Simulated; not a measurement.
# NpO2, PBE: a self-consistent calculation at fixed positions

Program: an electronic-structure code (development build), plane waves with its own PAW datasets. The cell is a known structure type with other elements put in, at an estimated volume. It was generated, and needn't be a real material.

## Input

Lengths are in Å, energies in eV and positions fractional. Keys for the starting density, mixing and convergence are left out.

```yaml
crystal:
  lattice:
    - [0.0, 2.72772991, 2.72772991]
    - [2.72772991, 0.0, 2.72772991]
    - [2.72772991, 2.72772991, 0.0]
  atoms:
    - { symbol: Np, position: [0.0, 0.0, 0.0], spin: 3.0 }
    - { symbol: O, position: [0.25, 0.25, 0.25] }
    - { symbol: O, position: [0.75, 0.75, 0.75] }
kpoints:
  mp_grid: { grid: [6, 6, 6], shift: [0.0, 0.0, 0.0] }
magnetization:
  spin_polarized: true
scf:
  occupations: { method: fermi_dirac }
hamiltonian:
  pseudopotentials: { kind: paw }
  xc: pbe
basis:
  ecutwfc: 420
```

## Result

- Free energy: -15704.0439 eV per cell, -5234.6813 eV per atom (its zero depends on the PAW datasets)
- Energy extrapolated to zero smearing: -15703.9633 eV per cell
- Valence electrons: 27
- k-points at the start of the run: 16
- Spin: collinear
- Total spin moment of the cell: about 3.0 μB

Electrons near each atom are the smooth valence density's integral over a sphere (radii in Å: Np 1.40, O 0.95). The spheres may overlap, only waves up to 11 Å⁻¹ are summed, and the values aren't ionic charges. The spin moments are the program's own, from other spheres that don't overlap.

| Atom | Electrons | Spin moment, μB |
|---|---|---|
| Np 1 | 12.12 | 2.73 |
| O 2 | 5.70 | -0.08 |
| O 3 | 5.70 | -0.08 |

Long-wave Fourier components of the smooth valence density, as the integral over the cell of the density times exp(-iG·r), in electrons:

| h k l | d, Å | Re | Im |
|---|---|---|---|
| 1 1 1 | 3.150 | 7.01 | 0.00 |
| 0 0 1 | 3.150 | 7.01 | 0.00 |
| 0 1 0 | 3.150 | 7.01 | 0.00 |
| 1 0 0 | 3.150 | 7.01 | 0.00 |
| 0 1 1 | 2.728 | -2.82 | 0.00 |
| 1 0 1 | 2.728 | -2.82 | 0.00 |
| 1 1 0 | 2.728 | -2.82 | 0.00 |
| 0 1 -1 | 1.929 | 8.33 | 0.00 |
| 1 0 -1 | 1.929 | 8.33 | 0.00 |
| 1 1 2 | 1.929 | 8.33 | 0.00 |
| 1 2 1 | 1.929 | 8.33 | 0.00 |
| 1 -1 0 | 1.929 | 8.33 | 0.00 |
| 2 1 1 | 1.929 | 8.33 | 0.00 |
| 0 2 1 | 1.645 | 1.40 | 0.00 |

This state isn't known to be the ground state. An open f shell has many self-consistent states, and a run often ends in a higher one.
